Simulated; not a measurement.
# K2MoCl6, a composed functional: a self-consistent calculation at fixed positions

Program: an electronic-structure code (development build), plane waves with its own PAW datasets. The cell is a known structure type with other elements put in, then strained and with its atoms displaced. It was generated, and needn't be a real material.

## Input

Lengths are in Å, energies in eV and positions fractional. Keys for the starting density, mixing and convergence are left out.

```yaml
crystal:
  lattice:
    - [0.146758, 5.111207, 5.130672]
    - [4.899029, 0.115569, 5.161862]
    - [4.973875, 5.217242, 0.040722]
  atoms:
    - { symbol: K, position: [0.257375, 0.231052, 0.270877] }
    - { symbol: K, position: [0.784145, 0.7468, 0.732896] }
    - { symbol: Mo, position: [0.997886, 6.3e-05, 0.989887] }
    - { symbol: Cl, position: [0.728558, 0.266046, 0.256134] }
    - { symbol: Cl, position: [0.238384, 0.735756, 0.27724] }
    - { symbol: Cl, position: [0.204912, 0.793435, 0.763751] }
    - { symbol: Cl, position: [0.732331, 0.218083, 0.773857] }
    - { symbol: Cl, position: [0.238056, 0.287907, 0.707094] }
    - { symbol: Cl, position: [0.749548, 0.769744, 0.210562] }
kpoints:
  mp_grid: { grid: [3, 3, 3], shift: [0.0, 0.5, 0.0] }
magnetization:
  spin_polarized: false
scf:
  occupations: { method: fermi_dirac }
  lower_state_search: "off"
hamiltonian:
  pseudopotentials: { kind: paw }
  xc: { exchange: { rpbe: 0.15, pbe: 0.85 }, correlation: pbe }
basis:
  ecutwfc: 420
```

## Result

- Free energy: -14525.0275 eV per cell, -1613.8919 eV per atom (its zero depends on the PAW datasets)
- Energy extrapolated to zero smearing: -14524.8648 eV per cell
- Valence electrons: 74
- k-points at the start of the run: 14
- Spin: not polarised

Electrons near each atom are the smooth valence density's integral over a sphere (radii in Å: K 1.40, Mo 1.40, Cl 1.28). The spheres may overlap, only waves up to 11 Å⁻¹ are summed, and the values aren't ionic charges.

| Atom | Electrons |
|---|---|
| K 1 | 7.78 |
| K 2 | 7.79 |
| Mo 3 | 12.47 |
| Cl 4 | 6.16 |
| Cl 5 | 6.15 |
| Cl 6 | 6.38 |
| Cl 7 | 6.20 |
| Cl 8 | 6.16 |
| Cl 9 | 6.20 |

Long-wave Fourier components of the smooth valence density, as its integral over the cell times exp(-iG·r), in electrons:

| h k l | d, Å | Re | Im |
|---|---|---|---|
| 1 1 1 | 5.924 | 10.6 | 0.61 |
| 0 0 1 | 5.860 | 9.78 | 0.61 |
| 0 1 0 | 5.741 | 13.1 | -0.06 |
| 1 0 0 | 5.692 | 13.7 | 0.26 |
| 1 1 0 | 5.125 | 7.95 | 5.46 |
| 1 0 1 | 5.103 | 7.51 | 8.50 |
| 0 1 1 | 4.859 | 8.39 | 3.22 |
| 2 1 1 | 3.619 | 11.4 | -2.95 |
| 0 1 -1 | 3.614 | 12.6 | 0.41 |
| 1 1 2 | 3.600 | 11.1 | 5.12 |
| 1 2 1 | 3.552 | 11.6 | 5.01 |
| 1 0 -1 | 3.501 | 11.5 | -0.08 |
| 1 -1 0 | 3.443 | 11.8 | -3.07 |
| 2 1 2 | 3.109 | 8.54 | 1.43 |

This state isn't known to be the ground state.
